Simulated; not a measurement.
# Se8Cr2Nb4, r2SCAN: a self-consistent calculation at fixed positions

Program: an electronic-structure code (development build), plane waves with its own PAW datasets. The cell is a slab in vacuum. It was generated, and needn't be a real material.

## Input

Lengths are in Å, energies in eV and positions fractional. Keys for the starting density, mixing and convergence are left out.

```yaml
crystal:
  lattice:
    - [6.234917, 0.0, 0.0]
    - [2.828457, 8.000475, 0.0]
    - [0.0, 0.0, 21.97245048]
  atoms:
    - { symbol: Se, position: [0.894302, 0.952638, 0.46791105] }
    - { symbol: Se, position: [0.751285, 0.216921, 0.59291798] }
    - { symbol: Se, position: [0.91009, 0.529022, 0.4906657] }
    - { symbol: Se, position: [0.784266, 0.802333, 0.61315193] }
    - { symbol: Cr, position: [0.90996, 0.232343, 0.47919897] }
    - { symbol: Cr, position: [0.774128, 0.515326, 0.60204282] }
    - { symbol: Se, position: [0.490131, 0.34581, 0.44686957] }
    - { symbol: Se, position: [0.374036, 0.628171, 0.56370442] }
    - { symbol: Se, position: [0.425447, 0.847579, 0.39661195] }
    - { symbol: Se, position: [0.302761, 0.113082, 0.51594232] }
    - { symbol: Nb, position: [0.229097, 0.656902, 0.45130612] }
    - { symbol: Nb, position: [0.121177, 0.924731, 0.57591283] }
    - { symbol: Nb, position: [0.661574, 0.538124, 0.38684807] }
    - { symbol: Nb, position: [0.542005, 0.810629, 0.51032515] }
kpoints:
  mp_grid: { grid: [3, 3, 1], shift: [0.5, 0.5, 0.0] }
magnetization:
  spin_polarized: false
scf:
  occupations: { method: fermi_dirac }
  lower_state_search: "off"
hamiltonian:
  pseudopotentials: { kind: paw }
  xc: r2scan
efield:
  axis: 3
  dipole_correction: true
  amplitude: 0.077
basis:
  ecutwfc: 500
```

## Result

- Free energy: -68845.0915 eV per cell, -4917.5065 eV per atom (its zero depends on the PAW datasets)
- Energy extrapolated to zero smearing: -68844.8545 eV per cell
- Valence electrons: 208
- k-points at the start of the run: 5
- Spin: not polarised

Electrons near each atom are the smooth valence density's integral over a sphere (radii in Å: Se 1.40, Cr 1.40, Nb 1.40). The spheres may overlap, only waves up to 11 Å⁻¹ are summed, and the values aren't ionic charges.

| Atom | Electrons |
|---|---|
| Se 1 | 15.12 |
| Se 2 | 14.96 |
| Se 3 | 15.19 |
| Se 4 | 15.08 |
| Cr 5 | 13.24 |
| Cr 6 | 13.07 |
| Se 7 | 15.09 |
| Se 8 | 15.36 |
| Se 9 | 15.16 |
| Se 10 | 15.19 |
| Nb 11 | 11.30 |
| Nb 12 | 11.21 |
| Nb 13 | 11.21 |
| Nb 14 | 11.44 |

Long-wave Fourier components of the smooth valence density, as the integral over the cell of the density times exp(-iG·r), in electrons:

| h k l | d, Å | Re | Im |
|---|---|---|---|
| 0 0 1 | 21.973 | -186 | 8.96 |
| 0 0 2 | 10.986 | 128 | -13.2 |
| 0 1 0 | 8.001 | -5.61 | 24.4 |
| 0 1 1 | 7.518 | 2.98 | -14.9 |
| 0 1 -1 | 7.518 | 4.58 | -22.1 |
| 0 0 3 | 7.324 | -59.7 | 9.90 |
| 0 1 2 | 6.467 | 2.80 | -1.69 |
| 0 1 -2 | 6.467 | -1.23 | 9.68 |
| 1 0 0 | 5.878 | -10.1 | 26.3 |
| 1 1 0 | 5.737 | 23.7 | -28.5 |
| 1 0 1 | 5.679 | -7.62 | -6.36 |
| 1 0 -1 | 5.679 | 21.2 | -32.0 |
| 1 1 1 | 5.551 | -25.9 | 22.6 |
| 1 1 -1 | 5.551 | -16.5 | 24.9 |

This state isn't known to be the ground state. Spin polarisation was switched off, and a magnetic state may lie much lower.
